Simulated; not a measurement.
# Mo2Al2Si2, PBE: a self-consistent calculation at fixed positions

Program: an electronic-structure code (development build), plane waves with its own PAW datasets. The cell is a known structure type with other elements put in, then strained and with its atoms displaced. It was generated, and needn't be a real material.

## Input

Lengths are in Å, energies in eV and positions fractional. Keys for the starting density, mixing and convergence are left out.

```yaml
crystal:
  lattice:
    - [3.408003, -0.001749, 0.030563]
    - [1.707809, -7.552833, 0.145773]
    - [-0.02956, 0.057995, -3.345527]
  atoms:
    - { symbol: Mo, position: [0.461009, 0.174557, 0.737641] }
    - { symbol: Mo, position: [0.556712, 0.796945, 0.235662] }
    - { symbol: Al, position: [0.233271, 0.598884, 0.72619] }
    - { symbol: Al, position: [0.807201, 0.382415, 0.26653] }
    - { symbol: Si, position: [0.93909, 0.069283, 0.282867] }
    - { symbol: Si, position: [0.050938, 0.929491, 0.722591] }
kpoints:
  mp_grid: { grid: [5, 3, 5], shift: [0.0, 0.0, 0.5] }
magnetization:
  spin_polarized: false
scf:
  occupations: { method: fermi_dirac }
  lower_state_search: "off"
hamiltonian:
  pseudopotentials: { kind: paw }
  xc: pbe
basis:
  ecutwfc: 420
```

## Result

- Free energy: -12255.8828 eV per cell, -2042.6471 eV per atom (its zero depends on the PAW datasets)
- Energy extrapolated to zero smearing: -12255.8351 eV per cell
- Valence electrons: 42
- k-points at the start of the run: 38
- Spin: not polarised

Electrons near each atom are the smooth valence density's integral over a sphere (radii in Å: Mo 1.40, Al 1.40, Si 1.40). The spheres may overlap, only waves up to 11 Å⁻¹ are summed, and the values aren't ionic charges.

| Atom | Electrons |
|---|---|
| Mo 1 | 13.10 |
| Mo 2 | 12.89 |
| Al 3 | 2.23 |
| Al 4 | 2.23 |
| Si 5 | 4.98 |
| Si 6 | 4.86 |

Long-wave Fourier components of the smooth valence density, as its integral over the cell times exp(-iG·r), in electrons:

| h k l | d, Å | Re | Im |
|---|---|---|---|
| 0 1 0 | 7.549 | 11.7 | 0.66 |
| 0 2 0 | 3.774 | -10.6 | -2.40 |
| 0 0 1 | 3.344 | -0.73 | 0.04 |
| 1 1 0 | 3.324 | -7.16 | -0.29 |
| 1 0 0 | 3.324 | -13.4 | 0.97 |
| 0 1 -1 | 3.097 | -13.4 | -0.04 |
| 0 1 1 | 3.019 | 12.3 | 2.53 |
| 1 2 0 | 2.822 | 8.06 | 0.97 |
| 1 -1 0 | 2.821 | -0.52 | 0.35 |
| 0 2 -1 | 2.547 | -8.47 | -0.85 |
| 0 3 0 | 2.516 | -10.4 | -3.02 |
| 0 2 1 | 2.461 | 7.36 | 2.25 |
| 1 1 -1 | 2.388 | 8.91 | -0.46 |
| 1 0 -1 | 2.369 | -3.98 | 0.47 |

This state isn't known to be the ground state.
